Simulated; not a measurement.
# In2Ag4Tm2, PBE +U: a self-consistent calculation at fixed positions

Program: an electronic-structure code (development build), plane waves with its own PAW datasets. The cell matches entry 1509654 of the Crystallography Open Database, at 1.003 times its volume per atom.

## Input

Lengths are in Å, energies in eV and positions fractional. Keys for the starting density, mixing and convergence are left out.

```yaml
crystal:
  lattice:
    - [3.43705925, 6.87411849, 3.43705925]
    - [3.43705925, 0.0, 3.43705925]
    - [-3.43705925, 0.0, 3.43705925]
  atoms:
    - { symbol: In, position: [0.0, 0.0, 0.0] }
    - { symbol: In, position: [0.5, 0.0, 0.5] }
    - { symbol: Ag, position: [0.25, 0.25, 0.0] }
    - { symbol: Ag, position: [0.75, 0.25, 0.5] }
    - { symbol: Ag, position: [0.25, 0.75, 0.5] }
    - { symbol: Ag, position: [0.75, 0.75, 0.0] }
    - { symbol: Tm, position: [0.0, 0.5, 0.5], spin: 2.0 }
    - { symbol: Tm, position: [0.5, 0.5, 0.0], spin: -2.0 }
kpoints:
  mp_grid: { grid: [3, 5, 4], shift: [0.0, 0.5, 0.5] }
magnetization:
  spin_polarized: true
scf:
  occupations: { method: gaussian, width: 0.0464 }
hamiltonian:
  pseudopotentials: { kind: paw }
  xc: pbe
  hubbard:
    projectors: all-electron-ortho-atomic
    sites: [{ species: Tm, l: f, u_eff: 3.52 }]
basis:
  ecutwfc: 420
```

## Result

- Free energy: -67382.4072 eV per cell, -8422.8009 eV per atom (its zero depends on the PAW datasets)
- Energy extrapolated to zero smearing: -67382.3990 eV per cell
- Valence electrons: 148
- k-points at the start of the run: 30 (the crystal's symmetry wasn't imposed)
- Spin: collinear
- Total spin moment of the cell: about 0.0 μB

Electrons near each atom are the smooth valence density's integral over a sphere (radii in Å: In 1.40, Ag 1.40, Tm 1.40). The spheres may overlap, only waves up to 11 Å⁻¹ are summed, and the values aren't ionic charges. The spin moments are the program's own, from other spheres that don't overlap.

| Atom | Electrons | Spin moment, μB |
|---|---|---|
| In 1 | 11.53 | 0.01 |
| In 2 | 11.53 | -0.01 |
| Ag 3 | 18.14 | 0.00 |
| Ag 4 | 18.14 | 0.00 |
| Ag 5 | 18.14 | 0.00 |
| Ag 6 | 18.14 | 0.00 |
| Tm 7 | 20.96 | 1.30 |
| Tm 8 | 20.96 | -1.30 |

Long-wave Fourier components of the smooth valence density, as the integral over the cell of the density times exp(-iG·r), in electrons:

| h k l | d, Å | Re | Im |
|---|---|---|---|
| 1 0 -1 | 3.969 | -17.5 | 0.00 |
| 0 1 0 | 3.969 | -17.5 | 0.00 |
| 1 0 1 | 3.969 | -17.5 | 0.00 |
| 2 1 0 | 3.969 | -17.5 | 0.00 |
| 1 1 1 | 3.437 | -4.45 | 0.00 |
| 1 1 -1 | 3.437 | -4.45 | 0.00 |
| 2 0 0 | 3.437 | -4.45 | 0.00 |
| 0 0 2 | 2.430 | 81.6 | 0.00 |
| 2 2 0 | 2.430 | 81.7 | 0.00 |
| 1 -1 1 | 2.430 | 81.6 | 0.00 |
| 1 -1 -1 | 2.430 | 81.6 | 0.00 |
| 3 1 1 | 2.430 | 81.6 | 0.00 |
| 3 1 -1 | 2.430 | 81.6 | 0.00 |
| 0 1 2 | 2.073 | -14.2 | 0.00 |

This state isn't known to be the ground state. An open f shell has many self-consistent states, and a run often ends in a higher one.
